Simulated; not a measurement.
# Mo2Sb4, PBE with spin-orbit coupling: a self-consistent calculation at fixed positions

Program: an electronic-structure code (development build), plane waves with its own PAW datasets. The cell is a known structure type with other elements put in, at an estimated volume. It was generated, and needn't be a real material.

## Input

Lengths are in Å, energies in eV and positions fractional. Keys for the starting density, mixing and convergence are left out.

```yaml
crystal:
  lattice:
    - [0.0, 3.539211, 0.0]
    - [4.862125, -1.769606, 0.0]
    - [-0.804977, 1.769606, -7.214982]
  atoms:
    - { symbol: Mo, position: [0.8452, 0.3922, 0.7018] }
    - { symbol: Mo, position: [0.1548, 0.6078, 0.2982] }
    - { symbol: Sb, position: [0.1665, 0.2568, 0.9688] }
    - { symbol: Sb, position: [0.8785, 0.7432, 0.0312] }
    - { symbol: Sb, position: [0.5933, 0.8021, 0.6067] }
    - { symbol: Sb, position: [0.3979, 0.1979, 0.3933] }
kpoints:
  mp_grid: { grid: [6, 4, 3], shift: [0.0, 0.5, 0.0] }
magnetization:
  noncollinear: true
  spin_orbit: true
scf:
  occupations: { method: methfessel_paxton, width: 0.0658 }
hamiltonian:
  pseudopotentials: { kind: paw_fr }
  xc: pbe
basis:
  ecutwfc: 420
```

## Result

- Free energy: -35861.5337 eV per cell, -5976.9223 eV per atom (its zero depends on the PAW datasets)
- Energy extrapolated to zero smearing: -35861.5333 eV per cell
- Valence electrons: 88
- k-points at the start of the run: 36
- Spin: spinor wavefunctions, with every site's spin moment under 0.01 μB

Electrons near each atom are the smooth valence density's integral over a sphere (radii in Å: Mo 1.40, Sb 1.40). The spheres may overlap, only waves up to 11 Å⁻¹ are summed, and the values aren't ionic charges.

| Atom | Electrons |
|---|---|
| Mo 1 | 12.71 |
| Mo 2 | 12.71 |
| Sb 3 | 13.38 |
| Sb 4 | 13.38 |
| Sb 5 | 13.23 |
| Sb 6 | 13.23 |

Long-wave Fourier components of the smooth valence density, as its integral over the cell times exp(-iG·r), in electrons:

| h k l | d, Å | Re | Im |
|---|---|---|---|
| 0 0 1 | 7.215 | -2.17 | 0.00 |
| 0 1 0 | 4.832 | -10.5 | 0.00 |
| 0 1 -1 | 4.238 | -5.28 | 0.00 |
| 0 1 1 | 3.824 | 1.34 | 0.00 |
| 0 0 2 | 3.607 | 8.25 | 0.00 |
| 1 0 0 | 3.266 | 5.64 | -2.07 |
| 1 -1 1 | 3.266 | 5.64 | -2.07 |
| 1 -1 0 | 3.212 | 3.50 | -1.86 |
| 1 0 1 | 3.212 | 3.50 | -1.86 |
| 0 1 -2 | 3.058 | -7.18 | 0.00 |
| 1 0 -1 | 2.784 | 33.0 | -0.59 |
| 1 -1 2 | 2.784 | 33.0 | -0.59 |
| 0 1 2 | 2.748 | 26.0 | 0.00 |
| 1 0 2 | 2.687 | 20.0 | -1.82 |

This state isn't known to be the ground state.
